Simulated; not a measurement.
# As4Sc4, PBE: a self-consistent calculation at fixed positions

Program: an electronic-structure code (development build), plane waves with its own PAW datasets. The cell is disordered. It was generated, and needn't be a real material.

## Input

Lengths are in Å, energies in eV and positions fractional. Keys for the starting density, mixing and convergence are left out.

```yaml
crystal:
  lattice:
    - [5.703377, 0.164997, -0.501371]
    - [1.229444, 4.789881, -0.004756]
    - [0.326588, 0.337311, 6.003692]
  atoms:
    - { symbol: As, position: [0.679858, 0.52428, 0.740627] }
    - { symbol: As, position: [0.381635, 0.519714, 0.461142] }
    - { symbol: As, position: [0.128377, 0.814941, 0.171783] }
    - { symbol: As, position: [0.733884, 0.48339, 0.187846] }
    - { symbol: Sc, position: [0.645501, 0.996286, 0.363282] }
    - { symbol: Sc, position: [0.754769, 0.988813, 0.871239] }
    - { symbol: Sc, position: [0.083537, 0.180724, 0.534613] }
    - { symbol: Sc, position: [0.245462, 0.288894, 0.00148] }
kpoints:
  mp_grid: { grid: [4, 4, 3], shift: [0.0, 0.0, 0.5] }
magnetization:
  spin_polarized: false
scf:
  occupations: { method: fermi_dirac }
  lower_state_search: "off"
hamiltonian:
  pseudopotentials: { kind: paw }
  xc: pbe
basis:
  ecutwfc: 420
```

## Result

- Free energy: -27970.4275 eV per cell, -3496.3034 eV per atom (its zero depends on the PAW datasets)
- Energy extrapolated to zero smearing: -27970.3131 eV per cell
- Valence electrons: 104
- k-points at the start of the run: 26
- Spin: not polarised

Electrons near each atom are the smooth valence density's integral over a sphere (radii in Å: As 1.40, Sc 1.40). The spheres may overlap, only waves up to 11 Å⁻¹ are summed, and the values aren't ionic charges.

| Atom | Electrons |
|---|---|
| As 1 | 14.26 |
| As 2 | 14.34 |
| As 3 | 14.28 |
| As 4 | 14.15 |
| Sc 5 | 9.67 |
| Sc 6 | 9.74 |
| Sc 7 | 9.56 |
| Sc 8 | 9.51 |

Long-wave Fourier components of the smooth valence density, as its integral over the cell times exp(-iG·r), in electrons:

| h k l | d, Å | Re | Im |
|---|---|---|---|
| 0 0 1 | 6.000 | -1.73 | -12.4 |
| 1 0 0 | 5.498 | -4.61 | 9.27 |
| 0 1 0 | 4.739 | -13.7 | -1.49 |
| 1 1 0 | 4.217 | 13.0 | -4.09 |
| 1 0 -1 | 4.163 | 18.7 | 8.79 |
| 1 0 1 | 3.952 | -0.47 | 1.10 |
| 0 1 1 | 3.870 | 13.0 | 1.11 |
| 0 1 -1 | 3.584 | -2.80 | 4.29 |
| 1 1 1 | 3.500 | -0.58 | -5.36 |
| 1 1 -1 | 3.403 | -12.6 | 8.67 |
| 1 -1 0 | 3.179 | 17.0 | -3.18 |
| 0 0 2 | 3.000 | -3.21 | -2.26 |
| 1 -1 -1 | 2.910 | 4.07 | -27.2 |
| 2 0 0 | 2.749 | -25.2 | -19.9 |

This state isn't known to be the ground state.
